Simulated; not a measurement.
# Nb2S2C, PBE: a self-consistent calculation at fixed positions

Program: an electronic-structure code (development build), plane waves with its own PAW datasets. The cell is strained, with displaced atoms. It was generated, and needn't be a real material.

## Input

Lengths are in Å, energies in eV and positions fractional. Keys for the starting density, mixing and convergence are left out.

```yaml
crystal:
  lattice:
    - [1.661008, 2.875403, -0.001148]
    - [-1.668307, 2.879617, -0.00471]
    - [0.011669, -1.927109, 8.638236]
  atoms:
    - { symbol: Nb, position: [0.377283, 0.385955, 0.123882] }
    - { symbol: Nb, position: [0.628343, 0.622832, 0.881801] }
    - { symbol: S, position: [0.23374, 0.230127, 0.692742] }
    - { symbol: S, position: [0.78331, 0.758025, 0.31135] }
    - { symbol: C, position: [0.992359, 0.999858, 0.997618] }
kpoints:
  mp_grid: { grid: [6, 6, 2], shift: [0.5, 0.5, 0.5] }
magnetization:
  spin_polarized: false
scf:
  occupations: { method: fermi_dirac }
  lower_state_search: "off"
hamiltonian:
  pseudopotentials: { kind: paw }
  xc: pbe
basis:
  ecutwfc: 420
```

## Result

- Free energy: -11163.6562 eV per cell, -2232.7312 eV per atom (its zero depends on the PAW datasets)
- Energy extrapolated to zero smearing: -11163.6290 eV per cell
- Valence electrons: 42
- k-points at the start of the run: 36
- Spin: not polarised

Electrons near each atom are the smooth valence density's integral over a sphere (radii in Å: Nb 1.40, S 1.32, C 1.06). The spheres may overlap, only waves up to 11 Å⁻¹ are summed, and the values aren't ionic charges.

| Atom | Electrons |
|---|---|
| Nb 1 | 11.70 |
| Nb 2 | 11.76 |
| S 3 | 5.35 |
| S 4 | 5.37 |
| C 5 | 4.12 |

Long-wave Fourier components of the smooth valence density, as its integral over the cell times exp(-iG·r), in electrons:

| h k l | d, Å | Re | Im |
|---|---|---|---|
| 0 0 1 | 8.636 | 16.9 | -0.20 |
| 0 0 2 | 4.318 | -1.81 | 0.21 |
| 0 0 3 | 2.879 | -1.75 | 0.39 |
| 0 1 0 | 2.866 | -6.75 | 0.29 |
| 1 0 0 | 2.861 | -6.01 | 0.24 |
| 1 1 -1 | 2.861 | -5.57 | 0.31 |
| 0 1 -1 | 2.818 | -3.10 | -0.25 |
| 1 0 -1 | 2.810 | -2.58 | 0.27 |
| 1 1 0 | 2.808 | -1.80 | 0.16 |
| 0 1 1 | 2.633 | -5.80 | 0.66 |
| 1 1 -2 | 2.632 | -5.85 | 0.19 |
| 1 0 1 | 2.631 | -5.94 | 0.31 |
| 0 1 -2 | 2.524 | 11.0 | 0.13 |
| 1 0 -2 | 2.515 | 11.1 | 0.12 |

This state isn't known to be the ground state.
